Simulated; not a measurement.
# O9BaTa2Bi2, r2SCAN: a self-consistent calculation at fixed positions

Program: an electronic-structure code (development build), plane waves with its own PAW datasets. The cell is a known structure type with other elements put in, at an estimated volume, with no exact symmetry. It was generated, and needn't be a real material.

## Input

Lengths are in Å, energies in eV and positions fractional. Keys for the starting density, mixing and convergence are left out.

```yaml
crystal:
  lattice:
    - [0.0333623, 4.03604444, 0.02166682]
    - [4.05642349, 0.0333623, 0.03710384]
    - [1.92400074, 1.96410937, -13.29018219]
  atoms:
    - { symbol: O, position: [0.345497, 0.343444, 0.320261] }
    - { symbol: O, position: [0.663759, 0.658449, 0.679513] }
    - { symbol: Ba, position: [0.998934, 0.986222, 0.000405] }
    - { symbol: Ta, position: [0.414399, 0.414167, 0.175778] }
    - { symbol: Ta, position: [0.599505, 0.586928, 0.828682] }
    - { symbol: O, position: [0.504379, 0.510886, 0.001052] }
    - { symbol: O, position: [0.751146, 0.249368, 0.501034] }
    - { symbol: O, position: [0.245563, 0.757966, 0.499553] }
    - { symbol: O, position: [0.9213, 0.421986, 0.165924] }
    - { symbol: O, position: [0.424597, 0.926421, 0.156075] }
    - { symbol: O, position: [0.076809, 0.581435, 0.839432] }
    - { symbol: O, position: [0.595301, 0.079502, 0.842645] }
    - { symbol: Bi, position: [0.205825, 0.207369, 0.59445] }
    - { symbol: Bi, position: [0.795085, 0.80358, 0.400049] }
kpoints:
  mp_grid: { grid: [5, 5, 2], shift: [0.0, 0.5, 0.5] }
magnetization:
  spin_polarized: false
scf:
  occupations: { method: methfessel_paxton, width: 0.145 }
  lower_state_search: "off"
hamiltonian:
  pseudopotentials: { kind: paw }
  xc: r2scan
basis:
  ecutwfc: 500
```

## Result

- Free energy: -55803.3487 eV per cell, -3985.9535 eV per atom (its zero depends on the PAW datasets)
- Energy extrapolated to zero smearing: -55803.3487 eV per cell
- Valence electrons: 120
- k-points at the start of the run: 25
- Spin: not polarised

Electrons near each atom are the smooth valence density's integral over a sphere (radii in Å: O 0.95, Ba 1.40, Ta 1.40, Bi 1.40). The spheres may overlap, only waves up to 11 Å⁻¹ are summed, and the values aren't ionic charges.

| Atom | Electrons |
|---|---|
| O 1 | 5.65 |
| O 2 | 5.61 |
| Ba 3 | 7.38 |
| Ta 4 | 11.47 |
| Ta 5 | 11.42 |
| O 6 | 5.67 |
| O 7 | 5.61 |
| O 8 | 5.61 |
| O 9 | 5.77 |
| O 10 | 5.76 |
| O 11 | 5.78 |
| O 12 | 5.76 |
| Bi 13 | 12.41 |
| Bi 14 | 12.38 |

Long-wave Fourier components of the smooth valence density, as its integral over the cell times exp(-iG·r), in electrons:

| h k l | d, Å | Re | Im |
|---|---|---|---|
| 0 0 1 | 13.317 | -0.92 | -0.66 |
| 0 0 2 | 6.659 | 4.10 | 0.59 |
| 0 0 3 | 4.439 | -22.3 | 1.37 |
| 0 1 0 | 4.020 | -13.7 | 0.62 |
| 0 1 1 | 3.999 | -13.7 | 1.12 |
| 1 0 0 | 3.996 | -13.5 | 1.57 |
| 1 0 1 | 3.984 | -14.2 | 1.73 |
| 0 1 -1 | 3.714 | -3.80 | 1.43 |
| 1 0 -1 | 3.688 | -3.29 | 0.15 |
| 0 1 2 | 3.664 | -3.24 | 0.71 |
| 1 0 2 | 3.659 | -5.96 | -0.50 |
| 0 0 4 | 3.329 | -13.6 | -0.60 |
| 0 1 -2 | 3.255 | 26.6 | 0.18 |
| 1 0 -2 | 3.233 | 25.5 | -1.49 |

This state isn't known to be the ground state.
